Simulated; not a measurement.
# I, PBE: a self-consistent calculation at fixed positions

Program: an electronic-structure code (development build), plane waves with its own PAW datasets. The system is an isolated atom, molecule or cluster in a periodic box.

## Input

Lengths are in Å, energies in eV and positions fractional. Keys for the starting density, mixing and convergence are left out.

```yaml
crystal:
  lattice:
    - [6.667273, 0.0, 0.0]
    - [0.0, 6.842511, 0.0]
    - [0.0, 0.0, 6.943541]
  atoms:
    - { symbol: I, position: [0.208735, 0.0985, 0.645973] }
kpoints:
  mp_grid: { grid: [1, 1, 1], shift: [0.0, 0.0, 0.0] }
magnetization:
  spin_polarized: false
scf:
  occupations: { method: fermi_dirac }
  lower_state_search: "off"
hamiltonian:
  pseudopotentials: { kind: paw }
  xc: pbe
basis:
  ecutwfc: 420
```

## Result

- Free energy: -7511.5947 eV per cell, -7511.5947 eV per atom (its zero depends on the PAW datasets)
- Energy extrapolated to zero smearing: -7511.4595 eV per cell
- Valence electrons: 17
- k-points at the start of the run: 1
- Spin: not polarised

Electrons near each atom are the smooth valence density's integral over a sphere (radii in Å: I 1.40). The spheres may overlap, only waves up to 11 Å⁻¹ are summed, and the values aren't ionic charges.

| Atom | Electrons |
|---|---|
| I 1 | 14.89 |

Long-wave Fourier components of the smooth valence density, as its integral over the cell times exp(-iG·r), in electrons:

| h k l | d, Å | Re | Im |
|---|---|---|---|
| 0 0 1 | 6.944 | -9.21 | 12.0 |
| 0 1 0 | 6.843 | 12.3 | -8.75 |
| 1 0 0 | 6.667 | 3.85 | -14.5 |
| 0 1 1 | 4.874 | -0.47 | 13.6 |
| 0 1 -1 | 4.874 | -13.0 | -3.99 |
| 1 0 1 | 4.809 | 8.26 | 10.7 |
| 1 0 -1 | 4.809 | -12.5 | 5.19 |
| 1 1 0 | 4.775 | -4.74 | -12.6 |
| 1 -1 0 | 4.775 | 10.4 | -8.60 |
| 1 1 1 | 3.935 | 11.7 | 3.54 |
| 1 1 -1 | 3.935 | -6.47 | 10.4 |
| 1 -1 1 | 3.935 | 0.48 | 12.2 |
| 1 -1 -1 | 3.935 | -11.9 | -2.72 |
| 0 0 2 | 3.472 | -2.94 | -10.9 |

This state isn't known to be the ground state.
